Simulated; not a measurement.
# FeCoO3, r2SCAN: a self-consistent calculation at fixed positions

Program: an electronic-structure code (development build), plane waves with its own PAW datasets. The cell is a known structure type with other elements put in, at an estimated volume. It was generated, and needn't be a real material.

## Input

Lengths are in Å, energies in eV and positions fractional. Keys for the starting density, mixing and convergence are left out.

```yaml
crystal:
  lattice:
    - [3.38464396, 0.0, 0.0]
    - [0.0, 3.38464396, 0.0]
    - [0.0, 0.0, 3.541226]
  atoms:
    - { symbol: Fe, position: [0.0, 0.0, 0.0] }
    - { symbol: Co, position: [0.5, 0.5, 0.5325] }
    - { symbol: O, position: [0.5, 0.5, 0.096] }
    - { symbol: O, position: [0.5, 0.0, 0.596] }
    - { symbol: O, position: [0.0, 0.5, 0.596] }
kpoints:
  mp_grid: { grid: [5, 5, 5], shift: [0.0, 0.0, 0.0] }
magnetization:
  spin_polarized: false
scf:
  occupations: { method: fermi_dirac, width: 0.0565 }
  lower_state_search: "off"
hamiltonian:
  pseudopotentials: { kind: paw }
  xc: r2scan
basis:
  ecutwfc: 500
```

## Result

- Free energy: -11314.4057 eV per cell, -2262.8811 eV per atom (its zero depends on the PAW datasets)
- Energy extrapolated to zero smearing: -11314.3592 eV per cell
- Valence electrons: 51
- k-points at the start of the run: 18
- Spin: not polarised

Electrons near each atom are the smooth valence density's integral over a sphere (radii in Å: Fe 1.40, Co 1.39, O 0.95). The spheres may overlap, only waves up to 11 Å⁻¹ are summed, and the values aren't ionic charges.

| Atom | Electrons |
|---|---|
| Fe 1 | 15.19 |
| Co 2 | 20.89 |
| O 3 | 5.92 |
| O 4 | 5.90 |
| O 5 | 5.90 |

Long-wave Fourier components of the smooth valence density, as its integral over the cell times exp(-iG·r), in electrons:

| h k l | d, Å | Re | Im |
|---|---|---|---|
| 0 0 1 | 3.541 | -4.77 | 5.51 |
| 0 1 0 | 3.385 | -5.80 | 0.00 |
| 1 0 0 | 3.385 | -5.80 | 0.00 |
| 0 1 1 | 2.447 | 17.7 | 0.01 |
| 0 1 -1 | 2.447 | 17.7 | -0.01 |
| 1 0 1 | 2.447 | 17.7 | 0.01 |
| 1 0 -1 | 2.447 | 17.7 | -0.01 |
| 1 1 0 | 2.393 | 17.0 | 0.00 |
| 1 -1 0 | 2.393 | 17.0 | 0.00 |
| 1 1 1 | 1.983 | 6.51 | -3.21 |
| 1 1 -1 | 1.983 | 6.51 | 3.21 |
| 1 -1 1 | 1.983 | 6.51 | -3.21 |
| 1 -1 -1 | 1.983 | 6.51 | 3.21 |
| 0 0 2 | 1.771 | 18.1 | -10.5 |

This state isn't known to be the ground state.
